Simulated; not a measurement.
# As2Rh2La2, PBE: a self-consistent calculation at fixed positions

Program: an electronic-structure code (development build), plane waves with its own PAW datasets. The cell is disordered. It was generated, and needn't be a real material.

## Input

Lengths are in Å, energies in eV and positions fractional. Keys for the starting density, mixing and convergence are left out.

```yaml
crystal:
  lattice:
    - [4.180069, 0.785419, 0.100422]
    - [0.237235, 5.493662, -1.226162]
    - [-0.642209, 0.587269, 6.291764]
  atoms:
    - { symbol: As, position: [0.053925, 0.400704, 0.657477] }
    - { symbol: As, position: [0.79627, 0.822206, 0.591158] }
    - { symbol: Rh, position: [0.526361, 0.088383, 0.313131] }
    - { symbol: Rh, position: [0.63923, 0.224425, 0.83055] }
    - { symbol: La, position: [0.329889, 0.796308, 0.901393] }
    - { symbol: La, position: [0.950763, 0.488876, 0.208061] }
kpoints:
  mp_grid: { grid: [4, 4, 3], shift: [0.0, 0.0, 0.5] }
magnetization:
  spin_polarized: false
scf:
  occupations: { method: fermi_dirac }
  lower_state_search: "off"
hamiltonian:
  pseudopotentials: { kind: paw }
  xc: pbe
basis:
  ecutwfc: 420
```

## Result

- Free energy: -35020.2410 eV per cell, -5836.7068 eV per atom (its zero depends on the PAW datasets)
- Energy extrapolated to zero smearing: -35020.1537 eV per cell
- Valence electrons: 86
- k-points at the start of the run: 26
- Spin: not polarised

Electrons near each atom are the smooth valence density's integral over a sphere (radii in Å: As 1.40, Rh 1.40, La 1.40). The spheres may overlap, only waves up to 11 Å⁻¹ are summed, and the values aren't ionic charges.

| Atom | Electrons |
|---|---|
| As 1 | 14.10 |
| As 2 | 14.31 |
| Rh 3 | 16.01 |
| Rh 4 | 16.18 |
| La 5 | 8.33 |
| La 6 | 8.27 |

Long-wave Fourier components of the smooth valence density, as its integral over the cell times exp(-iG·r), in electrons:

| h k l | d, Å | Re | Im |
|---|---|---|---|
| 0 0 1 | 6.295 | -8.22 | 14.6 |
| 0 1 0 | 5.461 | 4.49 | -11.2 |
| 0 1 -1 | 4.394 | -3.55 | 2.66 |
| 1 0 0 | 4.152 | -3.98 | 16.3 |
| 0 1 1 | 3.900 | -1.32 | -11.3 |
| 1 1 0 | 3.702 | -21.6 | 16.2 |
| 1 0 -1 | 3.518 | -3.57 | -14.9 |
| 1 0 1 | 3.416 | -13.1 | 2.38 |
| 1 1 -1 | 3.356 | 22.8 | -14.5 |
| 0 0 2 | 3.147 | -15.9 | 0.52 |
| 1 1 1 | 3.048 | 17.8 | 1.27 |
| 1 -1 0 | 3.013 | -22.8 | 0.23 |
| 0 1 -2 | 2.881 | -10.5 | 2.61 |
| 1 -1 1 | 2.765 | -16.7 | -3.34 |

This state isn't known to be the ground state.
